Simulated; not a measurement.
# NLi2F6, r2SCAN: a self-consistent calculation at fixed positions

Program: an electronic-structure code (development build), plane waves with its own PAW datasets. The cell is a known structure type with other elements put in, then strained and with its atoms displaced. It was generated, and needn't be a real material.

## Input

Lengths are in Å, energies in eV and positions fractional. Keys for the starting density, mixing and convergence are left out.

```yaml
crystal:
  lattice:
    - [2.393515, 4.141455, -0.002157]
    - [-2.378444, 4.132754, 0.005699]
    - [-0.007335, 0.001909, 4.45646]
  atoms:
    - { symbol: "N", position: [0.003477, 0.997849, 0.993086] }
    - { symbol: Li, position: [0.33228, 0.335803, 0.493423] }
    - { symbol: Li, position: [0.665883, 0.6607, 0.500899] }
    - { symbol: F, position: [0.994857, 0.332132, 0.257813] }
    - { symbol: F, position: [0.673493, 0.997611, 0.252161] }
    - { symbol: F, position: [0.32446, 0.674116, 0.255932] }
    - { symbol: F, position: [0.668757, 0.330048, 0.751628] }
    - { symbol: F, position: [0.323257, 0.997737, 0.744263] }
    - { symbol: F, position: [0.004645, 0.667899, 0.744866] }
kpoints:
  mp_grid: { grid: [4, 4, 4], shift: [0.5, 0.0, 0.5] }
magnetization:
  spin_polarized: false
scf:
  occupations: { method: fermi_dirac }
  lower_state_search: "off"
hamiltonian:
  pseudopotentials: { kind: paw }
  xc: r2scan
basis:
  ecutwfc: 500
```

## Result

- Free energy: -5645.1261 eV per cell, -627.2362 eV per atom (its zero depends on the PAW datasets)
- Energy extrapolated to zero smearing: -5644.9887 eV per cell
- Valence electrons: 53
- k-points at the start of the run: 32
- Spin: not polarised

Electrons near each atom are the smooth valence density's integral over a sphere (radii in Å: N 1.02, Li 1.40, F 0.96). The spheres may overlap, only waves up to 11 Å⁻¹ are summed, and the values aren't ionic charges.

| Atom | Electrons |
|---|---|
| N 1 | 3.88 |
| Li 2 | 3.97 |
| Li 3 | 3.99 |
| F 4 | 6.56 |
| F 5 | 6.56 |
| F 6 | 6.57 |
| F 7 | 6.56 |
| F 8 | 6.56 |
| F 9 | 6.56 |

Long-wave Fourier components of the smooth valence density, as its integral over the cell times exp(-iG·r), in electrons:

| h k l | d, Å | Re | Im |
|---|---|---|---|
| 0 0 1 | 4.456 | -1.65 | 0.06 |
| 1 0 0 | 4.140 | 2.36 | -0.24 |
| 1 1 0 | 4.137 | 2.49 | -0.11 |
| 0 1 0 | 4.127 | 1.74 | 0.27 |
| 1 0 -1 | 3.037 | 4.04 | 0.24 |
| 1 1 1 | 3.033 | 4.90 | 0.59 |
| 0 1 1 | 3.033 | 4.83 | -0.07 |
| 1 1 -1 | 3.031 | 4.59 | -0.19 |
| 1 0 1 | 3.030 | 4.74 | 0.34 |
| 0 1 -1 | 3.023 | 4.68 | -0.12 |
| 2 1 0 | 2.392 | -8.36 | -0.32 |
| 1 -1 0 | 2.386 | -8.66 | -0.26 |
| 1 2 0 | 2.384 | -8.04 | -0.04 |
| 0 0 2 | 2.228 | -21.0 | 0.66 |

This state isn't known to be the ground state.
